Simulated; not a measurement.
# Mn2C2O6, a composed functional: a self-consistent calculation at fixed positions

Program: an electronic-structure code (development build), plane waves with its own PAW datasets. The cell is strained, with displaced atoms. It was generated, and needn't be a real material.

## Input

Lengths are in Å, energies in eV and positions fractional. Keys for the starting density, mixing and convergence are left out.

```yaml
crystal:
  lattice:
    - [4.749108, -0.02781, 0.029127]
    - [-2.398638, 4.145147, -0.086611]
    - [0.047874, -2.845038, 5.304083]
  atoms:
    - { symbol: Mn, position: [0.961792, 0.979182, 0.003893] }
    - { symbol: Mn, position: [0.489048, 0.994906, 0.503493] }
    - { symbol: C, position: [0.271371, 0.524407, 0.736141] }
    - { symbol: C, position: [0.75293, 0.470695, 0.244501] }
    - { symbol: O, position: [0.516704, 0.484055, 0.742566] }
    - { symbol: O, position: [0.252499, 0.764405, 0.739724] }
    - { symbol: O, position: [0.963292, 0.189529, 0.738147] }
    - { symbol: O, position: [0.478955, 0.505186, 0.242207] }
    - { symbol: O, position: [0.751131, 0.245973, 0.247662] }
    - { symbol: O, position: [0.004963, 0.764301, 0.229234] }
kpoints:
  mp_grid: { grid: [5, 5, 4], shift: [0.0, 0.0, 0.5] }
magnetization:
  spin_polarized: false
scf:
  occupations: { method: fermi_dirac, width: 0.0132 }
  lower_state_search: "off"
hamiltonian:
  pseudopotentials: { kind: paw }
  xc: { exchange: b88, correlation: none }
basis:
  ecutwfc: 420
```

## Result

- Free energy: -11599.5981 eV per cell, -1159.9598 eV per atom (its zero depends on the PAW datasets)
- Energy extrapolated to zero smearing: -11599.5914 eV per cell
- Valence electrons: 74
- k-points at the start of the run: 50
- Spin: not polarised

Electrons near each atom are the smooth valence density's integral over a sphere (radii in Å: Mn 1.40, C 1.06, O 0.95). The spheres may overlap, only waves up to 11 Å⁻¹ are summed, and the values aren't ionic charges.

| Atom | Electrons |
|---|---|
| Mn 1 | 14.25 |
| Mn 2 | 14.21 |
| C 3 | 5.74 |
| C 4 | 6.39 |
| O 5 | 5.97 |
| O 6 | 6.08 |
| O 7 | 5.66 |
| O 8 | 5.82 |
| O 9 | 6.31 |
| O 10 | 5.87 |

Long-wave Fourier components of the smooth valence density, as its integral over the cell times exp(-iG·r), in electrons:

| h k l | d, Å | Re | Im |
|---|---|---|---|
| 0 0 1 | 5.253 | -0.11 | -0.05 |
| 0 1 -1 | 4.029 | 0.32 | -0.06 |
| 1 -1 0 | 3.974 | 0.38 | 0.48 |
| 1 0 0 | 3.958 | -0.67 | 2.88 |
| 1 -1 1 | 3.705 | 10.9 | 0.78 |
| 1 0 -1 | 3.645 | 10.7 | 5.07 |
| 0 1 0 | 3.607 | 11.0 | 1.75 |
| 0 1 -2 | 2.901 | 29.0 | 1.94 |
| 1 0 1 | 2.830 | 30.1 | 2.55 |
| 1 -1 -1 | 2.814 | 30.1 | 0.24 |
| 0 0 2 | 2.627 | -8.38 | -4.41 |
| 1 -1 2 | 2.541 | -0.58 | 0.73 |
| 1 0 -2 | 2.506 | 0.56 | 1.63 |
| 0 1 1 | 2.465 | -0.49 | 2.67 |

This state isn't known to be the ground state.
